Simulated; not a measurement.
# Ag2Ir2, a composed functional: a self-consistent calculation at fixed positions

Program: an electronic-structure code (development build), plane waves with its own PAW datasets. The cell is a known structure type with other elements put in, then strained and with its atoms displaced. It was generated, and needn't be a real material.

## Input

Lengths are in Å, energies in eV and positions fractional. Keys for the starting density, mixing and convergence are left out.

```yaml
crystal:
  lattice:
    - [3.551494, -0.0525, -0.044534]
    - [-1.821214, 3.108835, -0.015745]
    - [-0.062078, -0.061184, 4.984255]
  atoms:
    - { symbol: Ag, position: [0.327464, 0.656529, 0.259798] }
    - { symbol: Ag, position: [0.652236, 0.328396, 0.725908] }
    - { symbol: Ir, position: [0.994899, 0.005383, 0.005514] }
    - { symbol: Ir, position: [0.997378, 0.982495, 0.516994] }
kpoints:
  mp_grid: { grid: [6, 6, 4], shift: [0.0, 0.5, 0.5] }
magnetization:
  spin_polarized: false
scf:
  occupations: { method: fermi_dirac }
  lower_state_search: "off"
hamiltonian:
  pseudopotentials: { kind: paw }
  xc: { exchange: { b88: 0.27, rpbe: 0.73 }, correlation: pbe }
basis:
  ecutwfc: 420
```

## Result

- Free energy: -39103.9358 eV per cell, -9775.9839 eV per atom (its zero depends on the PAW datasets)
- Energy extrapolated to zero smearing: -39103.8737 eV per cell
- Valence electrons: 72
- k-points at the start of the run: 72
- Spin: not polarised

Electrons near each atom are the smooth valence density's integral over a sphere (radii in Å: Ag 1.40, Ir 1.40). The spheres may overlap, only waves up to 11 Å⁻¹ are summed, and the values aren't ionic charges.

| Atom | Electrons |
|---|---|
| Ag 1 | 19.09 |
| Ag 2 | 19.28 |
| Ir 3 | 16.70 |
| Ir 4 | 17.07 |

Long-wave Fourier components of the smooth valence density, as its integral over the cell times exp(-iG·r), in electrons:

| h k l | d, Å | Re | Im |
|---|---|---|---|
| 0 0 1 | 4.982 | -3.34 | 0.83 |
| 1 -1 0 | 3.116 | 8.69 | -0.48 |
| 0 1 0 | 3.081 | 7.24 | 0.16 |
| 1 0 0 | 3.037 | 6.94 | -0.36 |
| 1 -1 -1 | 2.654 | -19.0 | 1.29 |
| 0 1 -1 | 2.650 | -17.9 | -1.92 |
| 1 0 -1 | 2.633 | 20.4 | -0.11 |
| 1 -1 1 | 2.631 | 21.1 | 3.30 |
| 0 1 1 | 2.591 | 20.1 | 1.27 |
| 1 0 1 | 2.554 | -17.2 | -1.15 |
| 0 0 2 | 2.491 | -4.90 | -4.17 |
| 0 1 -2 | 1.961 | 21.8 | 1.47 |
| 1 0 -2 | 1.959 | 16.1 | 1.67 |
| 1 -1 -2 | 1.955 | 21.1 | 0.64 |

This state isn't known to be the ground state.
